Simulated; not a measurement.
# O6Lu6B2, r2SCAN: a self-consistent calculation at fixed positions

Program: an electronic-structure code (development build), plane waves with its own PAW datasets. The cell is a known structure type with other elements put in, then strained and with its atoms displaced. It was generated, and needn't be a real material.

## Input

Lengths are in Å, energies in eV and positions fractional. Keys for the starting density, mixing and convergence are left out.

```yaml
crystal:
  lattice:
    - [2.526043, 2.510353, 0.013132]
    - [2.493504, -2.478019, -0.018284]
    - [0.016216, -0.098273, -16.392534]
  atoms:
    - { symbol: O, position: [0.583644, 0.395183, 0.749635] }
    - { symbol: O, position: [0.397981, 0.587134, 0.252726] }
    - { symbol: Lu, position: [0.58576, 0.435985, 0.606862] }
    - { symbol: Lu, position: [0.412284, 0.585756, 0.106898] }
    - { symbol: Lu, position: [0.408525, 0.592918, 0.395369] }
    - { symbol: Lu, position: [0.595613, 0.423532, 0.897185] }
    - { symbol: O, position: [0.087194, 0.912527, 0.583769] }
    - { symbol: O, position: [0.89938, 0.104467, 0.087899] }
    - { symbol: O, position: [0.898927, 0.108746, 0.411907] }
    - { symbol: O, position: [0.099652, 0.916454, 0.913042] }
    - { symbol: B, position: [0.012822, 0.992858, 0.495142] }
    - { symbol: B, position: [0.00662, 0.96979, 0.997805] }
    - { symbol: Lu, position: [0.075497, 0.922315, 0.747305] }
    - { symbol: Lu, position: [0.933316, 0.094949, 0.248657] }
kpoints:
  mp_grid: { grid: [5, 5, 2], shift: [0.0, 0.5, 0.5] }
magnetization:
  spin_polarized: false
scf:
  occupations: { method: cold, width: 0.1068 }
  lower_state_search: "off"
hamiltonian:
  pseudopotentials: { kind: paw }
  xc: r2scan
basis:
  ecutwfc: 500
```

## Result

- Free energy: -92193.6658 eV per cell, -6585.2618 eV per atom (its zero depends on the PAW datasets)
- Energy extrapolated to zero smearing: -92193.6622 eV per cell
- Valence electrons: 192
- k-points at the start of the run: 25
- Spin: not polarised

Electrons near each atom are the smooth valence density's integral over a sphere (radii in Å: O 0.95, Lu 1.40, B 1.15). The spheres may overlap, only waves up to 11 Å⁻¹ are summed, and the values aren't ionic charges.

| Atom | Electrons |
|---|---|
| O 1 | 5.64 |
| O 2 | 5.65 |
| Lu 3 | 22.88 |
| Lu 4 | 22.89 |
| Lu 5 | 22.93 |
| Lu 6 | 22.87 |
| O 7 | 5.74 |
| O 8 | 5.68 |
| O 9 | 5.77 |
| O 10 | 5.79 |
| B 11 | 3.59 |
| B 12 | 3.46 |
| Lu 13 | 22.89 |
| Lu 14 | 22.90 |

Long-wave Fourier components of the smooth valence density, as its integral over the cell times exp(-iG·r), in electrons:

| h k l | d, Å | Re | Im |
|---|---|---|---|
| 0 0 1 | 16.392 | -0.21 | -0.45 |
| 0 0 2 | 8.196 | -19.4 | -1.16 |
| 0 0 3 | 5.464 | 1.28 | 0.13 |
| 0 0 4 | 4.098 | -27.6 | 4.69 |
| 1 0 0 | 3.561 | -18.7 | -1.09 |
| 0 1 0 | 3.515 | -22.6 | 1.20 |
| 1 0 -1 | 3.485 | 8.09 | 1.98 |
| 1 0 1 | 3.475 | -8.15 | 0.95 |
| 0 1 1 | 3.444 | 2.59 | -1.46 |
| 0 1 -1 | 3.430 | -2.56 | -2.27 |
| 0 0 5 | 3.278 | -1.50 | 1.44 |
| 1 0 -2 | 3.275 | -29.5 | 1.26 |
| 1 0 2 | 3.257 | -29.8 | 1.58 |
| 0 1 2 | 3.243 | -27.9 | 3.58 |

This state isn't known to be the ground state.
